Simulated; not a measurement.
# V3Rh9, a composed functional: a self-consistent calculation at fixed positions

Program: an electronic-structure code (development build), plane waves with its own PAW datasets. The cell is a slab in vacuum. It was generated, and needn't be a real material.

## Input

Lengths are in Å, energies in eV and positions fractional. Keys for the starting density, mixing and convergence are left out.

```yaml
crystal:
  lattice:
    - [3.865161, 0.0, 0.0]
    - [0.100428, 3.712463, 0.0]
    - [0.0, 0.0, 26.96737073]
  atoms:
    - { symbol: V, position: [0.987439, 0.987358, 0.31519573] }
    - { symbol: V, position: [0.969552, 0.98163, 0.46133362] }
    - { symbol: V, position: [0.923061, 0.927006, 0.61047748] }
    - { symbol: Rh, position: [0.473394, 0.000821, 0.38706333] }
    - { symbol: Rh, position: [0.443198, 0.959853, 0.53482852] }
    - { symbol: Rh, position: [0.399329, 0.943372, 0.68354556] }
    - { symbol: Rh, position: [0.501199, 0.496428, 0.31669871] }
    - { symbol: Rh, position: [0.440116, 0.465913, 0.46244369] }
    - { symbol: Rh, position: [0.415634, 0.461372, 0.60791398] }
    - { symbol: Rh, position: [0.970018, 0.485327, 0.38899487] }
    - { symbol: Rh, position: [0.932437, 0.467825, 0.53779102] }
    - { symbol: Rh, position: [0.907995, 0.435342, 0.68480427] }
kpoints:
  mp_grid: { grid: [5, 5, 1], shift: [0.0, 0.0, 0.0] }
magnetization:
  spin_polarized: false
scf:
  occupations: { method: fermi_dirac }
  lower_state_search: "off"
hamiltonian:
  pseudopotentials: { kind: paw }
  xc: { exchange: { slater: 0.77, b88: 0.23 }, correlation: lda }
efield:
  axis: 3
  dipole_correction: true
  amplitude: 0.18
basis:
  ecutwfc: 420
```

## Result

- Free energy: -65540.1450 eV per cell, -5461.6788 eV per atom (its zero depends on the PAW datasets)
- Energy extrapolated to zero smearing: -65539.8990 eV per cell
- Valence electrons: 192
- k-points at the start of the run: 13
- Spin: not polarised

Electrons near each atom are the smooth valence density's integral over a sphere (radii in Å: V 1.40, Rh 1.40). The spheres may overlap, only waves up to 11 Å⁻¹ are summed, and the values aren't ionic charges.

| Atom | Electrons |
|---|---|
| V 1 | 11.99 |
| V 2 | 12.23 |
| V 3 | 12.24 |
| Rh 4 | 16.43 |
| Rh 5 | 16.41 |
| Rh 6 | 16.15 |
| Rh 7 | 16.24 |
| Rh 8 | 16.39 |
| Rh 9 | 16.37 |
| Rh 10 | 16.42 |
| Rh 11 | 16.40 |
| Rh 12 | 16.13 |

Long-wave Fourier components of the smooth valence density, as the integral over the cell of the density times exp(-iG·r), in electrons:

| h k l | d, Å | Re | Im |
|---|---|---|---|
| 0 0 1 | 26.967 | -136 | 1.22 |
| 0 0 2 | 13.484 | 24.8 | 0.08 |
| 0 0 3 | 8.989 | 40.6 | -2.15 |
| 0 0 4 | 6.742 | -24.7 | 0.81 |
| 0 0 5 | 5.394 | -17.8 | 4.61 |
| 0 0 6 | 4.495 | 23.1 | -9.35 |
| 1 0 0 | 3.864 | -7.80 | -3.41 |
| 0 0 7 | 3.853 | 6.90 | 8.46 |
| 1 0 1 | 3.825 | 7.37 | 5.84 |
| 1 0 -1 | 3.825 | 4.02 | 0.66 |
| 1 0 2 | 3.714 | -2.84 | -4.15 |
| 1 0 -2 | 3.714 | 0.00 | -1.04 |
| 0 1 0 | 3.712 | -9.17 | -1.01 |
| 0 1 1 | 3.678 | 5.64 | 1.89 |

This state isn't known to be the ground state.
